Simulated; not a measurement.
# Mn, PBE: a self-consistent calculation at fixed positions

Program: an electronic-structure code (development build), plane waves with its own PAW datasets. The system is an isolated atom, molecule or cluster in a periodic box.

## Input

Lengths are in Å, energies in eV and positions fractional. Keys for the starting density, mixing and convergence are left out.

```yaml
crystal:
  lattice:
    - [5.490844, 0.0, 0.0]
    - [0.0, 6.976793, 0.0]
    - [0.0, 0.0, 9.04134]
  atoms:
    - { symbol: Mn, position: [0.926735, 0.737913, 0.206056] }
kpoints:
  mp_grid: { grid: [1, 1, 1], shift: [0.0, 0.0, 0.0] }
magnetization:
  spin_polarized: false
scf:
  occupations: { method: fermi_dirac }
  lower_state_search: "off"
hamiltonian:
  pseudopotentials: { kind: paw }
  xc: pbe
basis:
  ecutwfc: 420
```

## Result

- Free energy: -3891.1160 eV per cell, -3891.1160 eV per atom (its zero depends on the PAW datasets)
- Energy extrapolated to zero smearing: -3890.7156 eV per cell
- Valence electrons: 15
- k-points at the start of the run: 1
- Spin: not polarised

Electrons near each atom are the smooth valence density's integral over a sphere (radii in Å: Mn 1.40). The spheres may overlap, only waves up to 11 Å⁻¹ are summed, and the values aren't ionic charges.

| Atom | Electrons |
|---|---|
| Mn 1 | 13.64 |

Long-wave Fourier components of the smooth valence density, as its integral over the cell times exp(-iG·r), in electrons:

| h k l | d, Å | Re | Im |
|---|---|---|---|
| 0 0 1 | 9.041 | 3.87 | -13.7 |
| 0 1 0 | 6.977 | -1.04 | 13.7 |
| 0 1 1 | 5.524 | 12.3 | 4.52 |
| 0 1 -1 | 5.524 | -12.8 | 2.61 |
| 1 0 0 | 5.491 | 11.6 | 5.75 |
| 1 0 1 | 4.693 | 8.36 | -9.22 |
| 1 0 -1 | 4.693 | -2.28 | 12.2 |
| 0 0 2 | 4.521 | -10.6 | -6.52 |
| 1 1 0 | 4.315 | -6.19 | 10.4 |
| 1 -1 0 | 4.315 | 4.54 | -11.2 |
| 1 1 1 | 3.894 | 8.04 | 8.49 |
| 1 1 -1 | 3.894 | -11.3 | -3.01 |
| 1 -1 1 | 3.894 | -9.23 | -7.17 |
| 1 -1 -1 | 3.894 | 11.6 | 1.26 |

This state isn't known to be the ground state.
